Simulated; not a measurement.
# S2F2Sc2, PBE0: a self-consistent calculation at fixed positions

Program: an electronic-structure code (development build), plane waves with its own PAW datasets. The cell is a known structure type with other elements put in, then strained and with its atoms displaced. It was generated, and needn't be a real material.

## Input

Lengths are in Å, energies in eV and positions fractional. Keys for the starting density, mixing and convergence are left out.

```yaml
crystal:
  lattice:
    - [3.605744, 0.03597, -0.023678]
    - [0.03597, 3.578433, -0.009814]
    - [-0.042497, -0.017614, 6.432805]
  atoms:
    - { symbol: S, position: [0.260683, 0.300233, 0.621472] }
    - { symbol: S, position: [0.763484, 0.743726, 0.347017] }
    - { symbol: F, position: [0.772367, 0.278134, 0.9779] }
    - { symbol: F, position: [0.264205, 0.732254, 0.006555] }
    - { symbol: Sc, position: [0.260479, 0.269919, 0.251307] }
    - { symbol: Sc, position: [0.705291, 0.749764, 0.754424] }
kpoints:
  mp_grid: { grid: [3, 3, 2], shift: [0, 0, 0] }
magnetization:
  spin_polarized: false
scf:
  occupations: { method: fermi_dirac }
hamiltonian:
  pseudopotentials: { kind: paw }
  xc: pbe0
basis:
  ecutwfc: 420
```

## Result

The hybrid ran on the mesh above. Its free energy and density were then corrected to a 5×5×3 mesh, by adding the change that a PBE run showed between the two meshes.

- Free energy: -7705.2209 eV per cell, -1284.2035 eV per atom (its zero depends on the PAW datasets)
- Valence electrons: 48
- k-points at the start of the run: 10
- Spin: not polarised

Electrons near each atom are the smooth valence density's integral over a sphere (radii in Å: S 1.32, F 0.96, Sc 1.40). The spheres may overlap, only waves up to 11 Å⁻¹ are summed, and the values aren't ionic charges.

| Atom | Electrons |
|---|---|
| S 1 | 5.60 |
| S 2 | 5.56 |
| F 3 | 6.76 |
| F 4 | 6.76 |
| Sc 5 | 9.53 |
| Sc 6 | 9.44 |

Long-wave Fourier components of the smooth valence density, as its integral over the cell times exp(-iG·r), in electrons:

| h k l | d, Å | Re | Im |
|---|---|---|---|
| 0 0 1 | 6.432 | 6.83 | -0.02 |
| 1 0 0 | 3.605 | -2.12 | -0.32 |
| 0 1 0 | 3.578 | -3.86 | 0.26 |
| 0 0 2 | 3.216 | -2.85 | 1.39 |
| 1 0 -1 | 3.163 | 9.51 | 2.20 |
| 0 1 -1 | 3.134 | 6.64 | 0.52 |
| 1 0 1 | 3.127 | -8.95 | -1.01 |
| 0 1 1 | 3.120 | -8.37 | 0.81 |
| 1 1 0 | 2.565 | -4.47 | -1.12 |
| 1 -1 0 | 2.514 | 4.23 | 2.82 |
| 1 0 -2 | 2.416 | 6.96 | -1.05 |
| 0 1 -2 | 2.398 | 0.83 | -0.69 |
| 1 1 -1 | 2.393 | 9.01 | -2.78 |
| 0 1 2 | 2.386 | -2.12 | -0.19 |

This state isn't known to be the ground state.
